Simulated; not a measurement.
# SrSSn3Ge, PBE: a self-consistent calculation at fixed positions

Program: an electronic-structure code (development build), plane waves with its own PAW datasets. The cell is a crystal's, with a point defect. It was generated, and needn't be a real material.

## Input

Lengths are in Å, energies in eV and positions fractional. Keys for the starting density, mixing and convergence are left out.

```yaml
crystal:
  lattice:
    - [-0.086682, 5.182453, 0.101549]
    - [5.224887, -0.086682, 0.103606]
    - [2.447652, 2.428846, -5.764568]
  atoms:
    - { symbol: Sr, position: [0.020321, 0.018982, 0.990892] }
    - { symbol: S, position: [0.62829, 0.637736, 0.716448] }
    - { symbol: Sn, position: [0.759772, 0.240209, 0.499329] }
    - { symbol: Sn, position: [0.244075, 0.746807, 0.487913] }
    - { symbol: Sn, position: [0.393577, 0.421554, 0.19749] }
    - { symbol: Ge, position: [0.499563, 0.815599, 0.898582] }
kpoints:
  mp_grid: { grid: [4, 4, 3], shift: [0.5, 0.5, 0.5] }
magnetization:
  spin_polarized: false
scf:
  occupations: { method: fermi_dirac }
  lower_state_search: "off"
hamiltonian:
  pseudopotentials: { kind: paw }
  xc: pbe
total_charge: -2
basis:
  ecutwfc: 420
```

## Result

- Free energy: -26789.0746 eV per cell, -4464.8458 eV per atom (its zero depends on the PAW datasets)
- Energy extrapolated to zero smearing: -26789.0201 eV per cell
- Valence electrons: 74
- k-points at the start of the run: 24
- Spin: not polarised

Electrons near each atom are the smooth valence density's integral over a sphere (radii in Å: Sr 1.40, S 1.32, Sn 1.40, Ge 1.40). The spheres may overlap, only waves up to 11 Å⁻¹ are summed, and the values aren't ionic charges.

| Atom | Electrons |
|---|---|
| Sr 1 | 8.22 |
| S 2 | 6.21 |
| Sn 3 | 12.34 |
| Sn 4 | 12.31 |
| Sn 5 | 12.62 |
| Ge 6 | 14.49 |

Long-wave Fourier components of the smooth valence density, as its integral over the cell times exp(-iG·r), in electrons:

| h k l | d, Å | Re | Im |
|---|---|---|---|
| 0 0 1 | 5.860 | -3.06 | 0.45 |
| 0 1 0 | 4.843 | -0.34 | 8.28 |
| 1 0 0 | 4.809 | -15.6 | -4.70 |
| 0 1 1 | 4.696 | -6.07 | 15.2 |
| 1 0 1 | 4.666 | -16.1 | -5.21 |
| 1 -1 0 | 3.741 | -4.86 | 12.7 |
| 1 1 1 | 3.614 | 1.94 | -13.2 |
| 0 1 -1 | 3.192 | 16.7 | -2.86 |
| 1 0 -1 | 3.182 | 1.74 | -1.46 |
| 1 1 0 | 3.158 | 20.8 | -4.98 |
| 1 -1 1 | 3.153 | 16.3 | 0.27 |
| 1 -1 -1 | 3.153 | 24.7 | 13.4 |
| 0 1 2 | 3.067 | 2.30 | 12.8 |
| 1 0 2 | 3.059 | 8.29 | -2.39 |

This state isn't known to be the ground state.
